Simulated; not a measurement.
# S4K2Mo2, LDA +U with spin-orbit coupling: a self-consistent calculation at fixed positions

Program: an electronic-structure code (development build), plane waves with its own PAW datasets. The cell is a known structure type with other elements put in, at an estimated volume. It was generated, and needn't be a real material.

## Input

Lengths are in Å, energies in eV and positions fractional. Keys for the starting density, mixing and convergence are left out.

```yaml
crystal:
  lattice:
    - [4.371575, 0.0, 0.0]
    - [0.0, 4.371575, 0.0]
    - [0.0, 0.0, 9.071219]
  atoms:
    - { symbol: S, position: [0.75, 0.25, 0.0] }
    - { symbol: S, position: [0.25, 0.75, 0.0] }
    - { symbol: K, position: [0.25, 0.25, 0.6598] }
    - { symbol: K, position: [0.75, 0.75, 0.3402] }
    - { symbol: Mo, position: [0.25, 0.25, 0.0768], spin: 2, spin_axis: [-0.093, -0.38178, -0.91956] }
    - { symbol: Mo, position: [0.75, 0.75, 0.9232], spin: 2, spin_axis: [-0.093, -0.38178, -0.91956] }
    - { symbol: S, position: [0.25, 0.25, 0.3188] }
    - { symbol: S, position: [0.75, 0.75, 0.6812] }
kpoints:
  mp_grid: { grid: [4, 4, 2], shift: [0.5, 0.5, 0.5] }
magnetization:
  noncollinear: true
  spin_orbit: true
scf:
  occupations: { method: fermi_dirac, width: 0.0116 }
hamiltonian:
  pseudopotentials: { kind: paw_fr }
  xc: lda
  hubbard:
    projectors: all-electron-ortho-atomic
    sites: [{ species: Mo, l: d, u: 2.89, j: 0.63 }]
basis:
  ecutwfc: 420
```

## Result

- Free energy: -16157.8085 eV per cell, -2019.7261 eV per atom (its zero depends on the PAW datasets)
- Energy extrapolated to zero smearing: -16157.8083 eV per cell
- Valence electrons: 70
- k-points at the start of the run: 32 (the crystal's symmetry wasn't imposed)
- Spin: spinor wavefunctions
- Total spin moment of the cell: about (-2.2, -2.4, 0.0) μB

Electrons near each atom are the smooth valence density's integral over a sphere (radii in Å: S 1.32, K 1.40, Mo 1.40). The spheres may overlap, only waves up to 11 Å⁻¹ are summed, and the values aren't ionic charges. The spin moments are the program's own, under a smooth weight round each atom that overlaps its neighbours', so an atom can show some of a neighbour's spin and they needn't add up to the total.

| Atom | Electrons | Spin moment (x, y, z), μB |
|---|---|---|
| S 1 | 5.97 | -0.14, -0.15, 0.00 |
| S 2 | 5.97 | -0.13, -0.14, 0.00 |
| K 3 | 7.87 | -0.01, 0.00, 0.00 |
| K 4 | 7.87 | 0.00, -0.01, 0.00 |
| Mo 5 | 13.29 | -0.60, -0.85, 0.18 |
| Mo 6 | 13.29 | -0.81, -0.66, -0.18 |
| S 7 | 5.44 | -0.04, -0.08, 0.02 |
| S 8 | 5.44 | -0.07, -0.05, -0.02 |

Eigenvalues of the Hubbard occupation matrices (spin and orbital together):

- Mo 5 4d: 0.30 0.34 0.35 0.43 0.47 0.48 0.52 0.75 0.82 0.91
- Mo 6 4d: 0.30 0.34 0.35 0.43 0.47 0.48 0.52 0.75 0.82 0.91

Long-wave Fourier components of the smooth valence density, as its integral over the cell times exp(-iG·r), in electrons:

| h k l | d, Å | Re | Im |
|---|---|---|---|
| 0 0 1 | 9.071 | 20.4 | 0.00 |
| 0 0 2 | 4.536 | 9.02 | 0.00 |
| 0 1 1 | 3.938 | -5.54 | 0.00 |
| 0 1 -1 | 3.938 | 5.54 | 0.00 |
| 1 0 1 | 3.938 | -5.54 | 0.00 |
| 1 0 -1 | 3.938 | 5.54 | 0.00 |
| 0 1 2 | 3.148 | -18.6 | 0.00 |
| 0 1 -2 | 3.148 | 18.6 | 0.00 |
| 1 0 2 | 3.148 | -18.6 | 0.00 |
| 1 0 -2 | 3.148 | 18.6 | 0.00 |
| 1 1 0 | 3.091 | -26.2 | 0.00 |
| 1 -1 0 | 3.091 | 26.2 | 0.00 |
| 0 0 3 | 3.024 | 22.6 | 0.00 |
| 1 1 1 | 2.926 | -0.89 | 0.00 |

This state isn't known to be the ground state.
